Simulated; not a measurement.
# Te4Au4I4, PBE: a self-consistent calculation at fixed positions

Program: an electronic-structure code (development build), plane waves with its own PAW datasets. The cell is a slab in vacuum. It was generated, and needn't be a real material.

## Input

Lengths are in Å, energies in eV and positions fractional. Keys for the starting density, mixing and convergence are left out.

```yaml
crystal:
  lattice:
    - [10.188195, 0.0, 0.0]
    - [-1.234873, -7.157928, 0.0]
    - [0.0, 0.0, 21.13113996]
  atoms:
    - { symbol: Te, position: [0.101684, 0.015753, 0.39496155] }
    - { symbol: Te, position: [0.210906, 0.668731, 0.5987757] }
    - { symbol: Te, position: [0.820785, 0.020944, 0.43075584] }
    - { symbol: Te, position: [0.228536, 0.543335, 0.44682042] }
    - { symbol: Au, position: [0.000255, 0.288472, 0.45341056] }
    - { symbol: Au, position: [0.326881, 0.383508, 0.55568576] }
    - { symbol: Au, position: [0.442782, 0.9355, 0.60503845] }
    - { symbol: Au, position: [0.140653, 0.828296, 0.49881762] }
    - { symbol: I, position: [0.843803, 0.490585, 0.50798618] }
    - { symbol: I, position: [0.409982, 0.166563, 0.47375048] }
    - { symbol: I, position: [0.597417, 0.748729, 0.54944453] }
    - { symbol: I, position: [0.005208, 0.03068, 0.58586516] }
kpoints:
  mp_grid: { grid: [2, 3, 1], shift: [0.0, 0.0, 0.0] }
magnetization:
  spin_polarized: false
scf:
  occupations: { method: fermi_dirac }
hamiltonian:
  pseudopotentials: { kind: paw }
  xc: pbe
basis:
  ecutwfc: 420
```

## Result

- Free energy: -110566.4954 eV per cell, -9213.8746 eV per atom (its zero depends on the PAW datasets)
- Energy extrapolated to zero smearing: -110566.3847 eV per cell
- Valence electrons: 208
- k-points at the start of the run: 4
- Spin: not polarised

Electrons near each atom are the smooth valence density's integral over a sphere (radii in Å: Te 1.40, Au 1.40, I 1.40). The spheres may overlap, only waves up to 11 Å⁻¹ are summed, and the values aren't ionic charges.

| Atom | Electrons |
|---|---|
| Te 1 | 14.03 |
| Te 2 | 14.05 |
| Te 3 | 14.03 |
| Te 4 | 14.03 |
| Au 5 | 17.99 |
| Au 6 | 17.78 |
| Au 7 | 17.74 |
| Au 8 | 17.92 |
| I 9 | 15.07 |
| I 10 | 15.09 |
| I 11 | 15.08 |
| I 12 | 15.02 |

Long-wave Fourier components of the smooth valence density, as its integral over the cell times exp(-iG·r), in electrons:

| h k l | d, Å | Re | Im |
|---|---|---|---|
| 0 0 1 | 21.131 | -188 | 12.0 |
| 0 0 2 | 10.566 | 134 | -17.8 |
| 1 0 0 | 10.040 | 26.8 | -47.6 |
| 1 0 1 | 9.068 | -16.0 | 21.0 |
| 1 0 -1 | 9.068 | -32.7 | 61.1 |
| 1 0 2 | 7.278 | 5.00 | 8.79 |
| 1 0 -2 | 7.278 | 30.9 | -57.3 |
| 0 1 0 | 7.158 | 21.9 | 4.95 |
| 0 0 3 | 7.044 | -68.5 | 14.6 |
| 0 1 1 | 6.779 | -32.7 | -4.68 |
| 0 1 -1 | 6.779 | 2.80 | -0.69 |
| 1 -1 0 | 6.362 | 0.89 | 17.6 |
| 1 -1 1 | 6.092 | -2.38 | -23.3 |
| 1 -1 -1 | 6.092 | 0.41 | -5.46 |

This state isn't known to be the ground state.
